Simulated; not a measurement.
# Li2Ta2Ge2O10, r2SCAN: a self-consistent calculation at fixed positions

Program: an electronic-structure code (development build), plane waves with its own PAW datasets. The cell is disordered. It was generated, and needn't be a real material.

## Input

Lengths are in Å, energies in eV and positions fractional. Keys for the starting density, mixing and convergence are left out.

```yaml
crystal:
  lattice:
    - [6.133606, 0.244249, -0.314158]
    - [-1.104848, 5.326003, 0.589928]
    - [-0.005577, 0.305004, 6.164319]
  atoms:
    - { symbol: Li, position: [0.323815, 0.193334, 0.387951] }
    - { symbol: Li, position: [0.543571, 0.530762, 0.079068] }
    - { symbol: Ta, position: [0.170933, 0.681635, 0.292537] }
    - { symbol: Ta, position: [0.300915, 0.108762, 0.870243] }
    - { symbol: Ge, position: [0.915019, 0.711117, 0.878758] }
    - { symbol: Ge, position: [0.86612, 0.257045, 0.503552] }
    - { symbol: O, position: [0.931599, 0.868867, 0.528388] }
    - { symbol: O, position: [0.432766, 0.633185, 0.653902] }
    - { symbol: O, position: [0.226246, 0.556562, 0.874998] }
    - { symbol: O, position: [0.657021, 0.950211, 0.024442] }
    - { symbol: O, position: [0.639723, 0.15469, 0.230676] }
    - { symbol: O, position: [0.874227, 0.16991, 0.865638] }
    - { symbol: O, position: [0.684057, 0.41132, 0.739471] }
    - { symbol: O, position: [0.929587, 0.093373, 0.164841] }
    - { symbol: O, position: [0.592412, 0.521895, 0.450471] }
    - { symbol: O, position: [0.774883, 0.782062, 0.280875] }
kpoints:
  mp_grid: { grid: [3, 4, 3], shift: [0.0, 0.5, 0.5] }
magnetization:
  spin_polarized: false
scf:
  occupations: { method: fermi_dirac }
  lower_state_search: "off"
hamiltonian:
  pseudopotentials: { kind: paw }
  xc: r2scan
basis:
  ecutwfc: 500
```

## Result

- Free energy: -34552.8221 eV per cell, -2159.5514 eV per atom (its zero depends on the PAW datasets)
- Energy extrapolated to zero smearing: -34552.6603 eV per cell
- Valence electrons: 120
- k-points at the start of the run: 18
- Spin: not polarised

Electrons near each atom are the smooth valence density's integral over a sphere (radii in Å: Li 1.40, Ta 1.40, Ge 1.40, O 0.95). The spheres may overlap, only waves up to 11 Å⁻¹ are summed, and the values aren't ionic charges.

| Atom | Electrons |
|---|---|
| Li 1 | 2.69 |
| Li 2 | 2.86 |
| Ta 3 | 10.57 |
| Ta 4 | 10.52 |
| Ge 5 | 12.65 |
| Ge 6 | 12.68 |
| O 7 | 5.48 |
| O 8 | 5.33 |
| O 9 | 5.45 |
| O 10 | 5.40 |
| O 11 | 5.43 |
| O 12 | 5.40 |
| O 13 | 5.44 |
| O 14 | 5.37 |
| O 15 | 5.40 |
| O 16 | 5.35 |

Long-wave Fourier components of the smooth valence density, as its integral over the cell times exp(-iG·r), in electrons:

| h k l | d, Å | Re | Im |
|---|---|---|---|
| 0 0 1 | 6.095 | 2.65 | 4.37 |
| 1 0 0 | 6.057 | 14.3 | 18.1 |
| 0 1 0 | 5.332 | 0.01 | 3.19 |
| 1 -1 0 | 4.371 | -0.09 | -0.26 |
| 1 0 -1 | 4.349 | -3.69 | -7.11 |
| 0 1 1 | 4.349 | 13.7 | -2.00 |
| 1 0 1 | 4.245 | 2.98 | -5.34 |
| 1 -1 -1 | 3.814 | -7.27 | -9.38 |
| 0 1 -1 | 3.745 | 7.78 | 13.5 |
| 1 1 0 | 3.714 | 15.2 | 10.2 |
| 1 -1 1 | 3.337 | 9.30 | 1.08 |
| 1 1 1 | 3.305 | -9.31 | 9.29 |
| 1 1 -1 | 3.052 | -25.7 | 13.8 |
| 0 0 2 | 3.047 | 0.64 | 19.7 |

This state isn't known to be the ground state.
